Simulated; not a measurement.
# H4Pd4, PBE: a self-consistent calculation at fixed positions

Program: an electronic-structure code (development build), plane waves with its own PAW datasets. The cell is strained, with displaced atoms. It was generated, and needn't be a real material.

## Input

Lengths are in Å, energies in eV and positions fractional. Keys for the starting density, mixing and convergence are left out.

```yaml
crystal:
  lattice:
    - [-2.077, -0.048083, 2.060968]
    - [2.068212, -4.260345, 2.148346]
    - [2.064413, 4.160381, 1.952216]
  atoms:
    - { symbol: H, position: [0.95398, 0.009475, 0.009074] }
    - { symbol: H, position: [0.971476, 0.510012, 0.518565] }
    - { symbol: H, position: [0.504502, 0.004385, 0.50526] }
    - { symbol: H, position: [0.489872, 0.477473, 0.982548] }
    - { symbol: Pd, position: [0.999335, 0.250837, 0.751941] }
    - { symbol: Pd, position: [0.039326, 0.769147, 0.255596] }
    - { symbol: Pd, position: [0.508287, 0.271967, 0.260062] }
    - { symbol: Pd, position: [0.527945, 0.762256, 0.757328] }
kpoints:
  mp_grid: { grid: [6, 4, 4], shift: [0.0, 0.0, 0.0] }
magnetization:
  spin_polarized: false
scf:
  occupations: { method: fermi_dirac }
  lower_state_search: "off"
hamiltonian:
  pseudopotentials: { kind: paw }
  xc: pbe
basis:
  ecutwfc: 420
```

## Result

- Free energy: -27955.3567 eV per cell, -3494.4196 eV per atom (its zero depends on the PAW datasets)
- Energy extrapolated to zero smearing: -27955.3222 eV per cell
- Valence electrons: 76
- k-points at the start of the run: 52
- Spin: not polarised

Electrons near each atom are the smooth valence density's integral over a sphere (radii in Å: H 0.66, Pd 1.40). The spheres may overlap, only waves up to 11 Å⁻¹ are summed, and the values aren't ionic charges.

| Atom | Electrons |
|---|---|
| H 1 | 0.60 |
| H 2 | 0.59 |
| H 3 | 0.60 |
| H 4 | 0.59 |
| Pd 5 | 17.36 |
| Pd 6 | 17.31 |
| Pd 7 | 17.33 |
| Pd 8 | 17.35 |

Long-wave Fourier components of the smooth valence density, as the integral over the cell of the density times exp(-iG·r), in electrons:

| h k l | d, Å | Re | Im |
|---|---|---|---|
| 0 1 0 | 4.864 | 0.82 | -0.14 |
| 0 0 1 | 4.711 | -0.60 | 0.17 |
| 0 1 -1 | 4.207 | 0.01 | -0.38 |
| 1 0 0 | 2.925 | -0.18 | 0.12 |
| 0 1 1 | 2.909 | 0.18 | 1.40 |
| 0 2 -1 | 2.561 | -3.14 | 0.46 |
| 1 1 0 | 2.520 | 2.94 | -0.33 |
| 1 0 -1 | 2.514 | 3.64 | -0.25 |
| 1 -1 0 | 2.494 | 0.46 | 0.07 |
| 0 1 -2 | 2.493 | -0.41 | 0.01 |
| 1 0 1 | 2.457 | -3.65 | 0.52 |
| 1 1 -1 | 2.439 | -35.6 | 6.55 |
| 0 2 0 | 2.432 | -35.5 | 6.47 |
| 1 -1 1 | 2.365 | -34.9 | 2.87 |

This state isn't known to be the ground state.
